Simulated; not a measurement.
# P8Sr6, a composed functional: a self-consistent calculation at fixed positions

Program: an electronic-structure code (development build), plane waves with its own PAW datasets. The cell is a known structure type with other elements put in, at an estimated volume. It was generated, and needn't be a real material.

## Input

Lengths are in Å, energies in eV and positions fractional. Keys for the starting density, mixing and convergence are left out.

```yaml
crystal:
  lattice:
    - [-7.251628, 0.0, 2.917266]
    - [0.0, 0.0, 5.834531]
    - [0.0, 8.742024, 2.917266]
  atoms:
    - { symbol: P, position: [0.8284, 0.8438, 0.9942] }
    - { symbol: P, position: [0.1716, 0.6664, 0.0058] }
    - { symbol: P, position: [0.6716, 0.9222, 0.4942] }
    - { symbol: P, position: [0.3284, 0.088, 0.5058] }
    - { symbol: P, position: [0.3278, 0.3978, 0.841] }
    - { symbol: P, position: [0.6722, 0.5666, 0.159] }
    - { symbol: P, position: [0.1722, 0.9756, 0.341] }
    - { symbol: P, position: [0.8278, 0.4888, 0.659] }
    - { symbol: Sr, position: [0.0, 0.25, 0.0] }
    - { symbol: Sr, position: [0.5, 0.5, 0.5] }
    - { symbol: Sr, position: [0.496, 0.1418, 0.165] }
    - { symbol: Sr, position: [0.504, 0.8028, 0.835] }
    - { symbol: Sr, position: [0.004, 0.8878, 0.665] }
    - { symbol: Sr, position: [0.996, 0.5568, 0.335] }
kpoints:
  mp_grid: { grid: [3, 4, 2], shift: [0.5, 0.0, 0.0] }
magnetization:
  spin_polarized: false
scf:
  occupations: { method: cold, width: 0.2231 }
  lower_state_search: "off"
hamiltonian:
  pseudopotentials: { kind: paw }
  xc:
    exchange: { pbe: { weight: 1.0, kappa: 0.668, mu: 0.2414 } }
    correlation: pbesol
basis:
  ecutwfc: 420
```

## Result

- Free energy: -27464.9662 eV per cell, -1961.7833 eV per atom (its zero depends on the PAW datasets)
- Energy extrapolated to zero smearing: -27464.9662 eV per cell
- Valence electrons: 100
- k-points at the start of the run: 14
- Spin: not polarised

Electrons near each atom are the smooth valence density's integral over a sphere (radii in Å: P 1.39, Sr 1.40). The spheres may overlap, only waves up to 11 Å⁻¹ are summed, and the values aren't ionic charges.

| Atom | Electrons |
|---|---|
| P 1 | 4.43 |
| P 2 | 4.43 |
| P 3 | 4.43 |
| P 4 | 4.43 |
| P 5 | 4.43 |
| P 6 | 4.43 |
| P 7 | 4.43 |
| P 8 | 4.43 |
| Sr 9 | 8.06 |
| Sr 10 | 8.06 |
| Sr 11 | 8.06 |
| Sr 12 | 8.06 |
| Sr 13 | 8.06 |
| Sr 14 | 8.06 |

Long-wave Fourier components of the smooth valence density, as its integral over the cell times exp(-iG·r), in electrons:

| h k l | d, Å | Re | Im |
|---|---|---|---|
| 1 0 1 | 5.581 | 2.86 | 0.00 |
| 1 0 -1 | 5.581 | 2.86 | 0.00 |
| 0 1 0 | 5.171 | -1.61 | 6.72 |
| 0 1 1 | 5.171 | -6.72 | -1.61 |
| 1 1 0 | 5.171 | -6.72 | -1.61 |
| 1 1 1 | 5.171 | -1.61 | 6.72 |
| 0 0 2 | 4.371 | 7.64 | 0.00 |
| 1 1 -1 | 3.966 | -6.95 | -9.77 |
| 0 1 2 | 3.966 | -6.95 | -9.77 |
| 0 1 -1 | 3.966 | 9.77 | -6.95 |
| 1 1 2 | 3.966 | 9.77 | -6.95 |
| 1 0 2 | 3.744 | 7.39 | 0.00 |
| 1 0 -2 | 3.744 | -7.39 | 0.00 |
| 1 -1 0 | 3.641 | 3.32 | -3.99 |

This state isn't known to be the ground state.
